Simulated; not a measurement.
# Zn15Se16, r2SCAN: a self-consistent calculation at fixed positions

Program: an electronic-structure code (development build), plane waves with its own PAW datasets. The cell is a crystal's, with a point defect. It was generated, and needn't be a real material.

## Input

Lengths are in Å, energies in eV and positions fractional. Keys for the starting density, mixing and convergence are left out.

```yaml
crystal:
  lattice:
    - [-5.64604478, 5.64604478, 5.64604478]
    - [5.64604478, -5.64604478, 5.64604478]
    - [5.64604478, 5.64604478, -5.64604478]
  atoms:
    - { symbol: Zn, position: [0.0, 0.25, 0.75] }
    - { symbol: Zn, position: [0.0, 0.5, 0.5] }
    - { symbol: Zn, position: [0.0, 0.75, 0.25] }
    - { symbol: Zn, position: [0.25, 0.0, 0.75] }
    - { symbol: Zn, position: [0.25, 0.25, 0.5] }
    - { symbol: Zn, position: [0.25, 0.5, 0.25] }
    - { symbol: Zn, position: [0.25, 0.75, 0.0] }
    - { symbol: Zn, position: [0.5, 0.0, 0.5] }
    - { symbol: Zn, position: [0.5, 0.25, 0.25] }
    - { symbol: Zn, position: [0.5, 0.5, 0.0] }
    - { symbol: Zn, position: [0.5, 0.75, 0.75] }
    - { symbol: Zn, position: [0.75, 0.0, 0.25] }
    - { symbol: Zn, position: [0.75, 0.25, 0.0] }
    - { symbol: Zn, position: [0.75, 0.5, 0.75] }
    - { symbol: Zn, position: [0.75, 0.75, 0.5] }
    - { symbol: Se, position: [0.25, 0.25, 0.25], spin: 0.25 }
    - { symbol: Se, position: [0.25, 0.5, 0.0] }
    - { symbol: Se, position: [0.25, 0.75, 0.75] }
    - { symbol: Se, position: [0.25, 0.0, 0.5] }
    - { symbol: Se, position: [0.5, 0.25, 0.0] }
    - { symbol: Se, position: [0.5, 0.5, 0.75] }
    - { symbol: Se, position: [0.5, 0.75, 0.5] }
    - { symbol: Se, position: [0.5, 0.0, 0.25] }
    - { symbol: Se, position: [0.75, 0.25, 0.75] }
    - { symbol: Se, position: [0.75, 0.5, 0.5] }
    - { symbol: Se, position: [0.75, 0.75, 0.25] }
    - { symbol: Se, position: [0.75, 0.0, 0.0], spin: 0.25 }
    - { symbol: Se, position: [0.0, 0.25, 0.5] }
    - { symbol: Se, position: [0.0, 0.5, 0.25] }
    - { symbol: Se, position: [0.0, 0.75, 0.0], spin: 0.25 }
    - { symbol: Se, position: [0.0, 0.0, 0.75], spin: 0.25 }
kpoints:
  mp_grid: { grid: [3, 3, 3], shift: [0.0, 0.0, 0.0] }
magnetization:
  spin_polarized: true
scf:
  occupations: { method: fermi_dirac, width: 0.0173 }
hamiltonian:
  pseudopotentials: { kind: paw }
  xc: r2scan
basis:
  ecutwfc: 500
total_charge: -1
```

## Result

- Free energy: -137552.2836 eV per cell, -4437.1704 eV per atom (its zero depends on the PAW datasets)
- Energy extrapolated to zero smearing: -137552.2806 eV per cell
- Valence electrons: 437
- k-points at the start of the run: 4
- Spin: collinear, with every site's spin moment under 0.01 μB

Electrons near each atom are the smooth valence density's integral over a sphere (radii in Å: Zn 1.40, Se 1.40). The spheres may overlap, only waves up to 11 Å⁻¹ are summed, and the values aren't ionic charges.

| Atom | Electrons |
|---|---|
| Zn 1 | 11.30 |
| Zn 2 | 11.31 |
| Zn 3 | 11.30 |
| Zn 4 | 11.30 |
| Zn 5 | 11.30 |
| Zn 6 | 11.30 |
| Zn 7 | 11.30 |
| Zn 8 | 11.31 |
| Zn 9 | 11.30 |
| Zn 10 | 11.31 |
| Zn 11 | 11.30 |
| Zn 12 | 11.30 |
| Zn 13 | 11.30 |
| Zn 14 | 11.30 |
| Zn 15 | 11.30 |
| Se 16 | 15.05 |
| Se 17 | 15.17 |
| Se 18 | 15.17 |
| Se 19 | 15.17 |
| Se 20 | 15.17 |
| Se 21 | 15.17 |
| Se 22 | 15.17 |
| Se 23 | 15.17 |
| Se 24 | 15.17 |
| Se 25 | 15.17 |
| Se 26 | 15.17 |
| Se 27 | 15.05 |
| Se 28 | 15.17 |
| Se 29 | 15.17 |
| Se 30 | 15.05 |
| Se 31 | 15.05 |

Long-wave Fourier components of the smooth valence density, as its integral over the cell times exp(-iG·r), in electrons:

| h k l | d, Å | Re | Im |
|---|---|---|---|
| 0 0 1 | 7.985 | -11.1 | 0.00 |
| 0 1 0 | 7.985 | -11.1 | 0.00 |
| 0 1 -1 | 7.985 | -11.1 | 0.00 |
| 1 0 0 | 7.985 | -11.1 | 0.00 |
| 1 0 -1 | 7.985 | -11.1 | 0.00 |
| 1 -1 0 | 7.985 | -11.1 | 0.00 |
| 1 1 -1 | 5.646 | -10.6 | 0.00 |
| 1 -1 1 | 5.646 | -10.6 | 0.00 |
| 1 -1 -1 | 5.646 | -10.6 | 0.00 |
| 0 1 1 | 4.610 | -9.96 | 0.13 |
| 0 1 -2 | 4.610 | -9.96 | 0.13 |
| 0 2 -1 | 4.610 | -9.96 | -0.13 |
| 1 0 1 | 4.610 | -9.96 | 0.13 |
| 1 0 -2 | 4.610 | -9.96 | 0.13 |

This state isn't known to be the ground state.
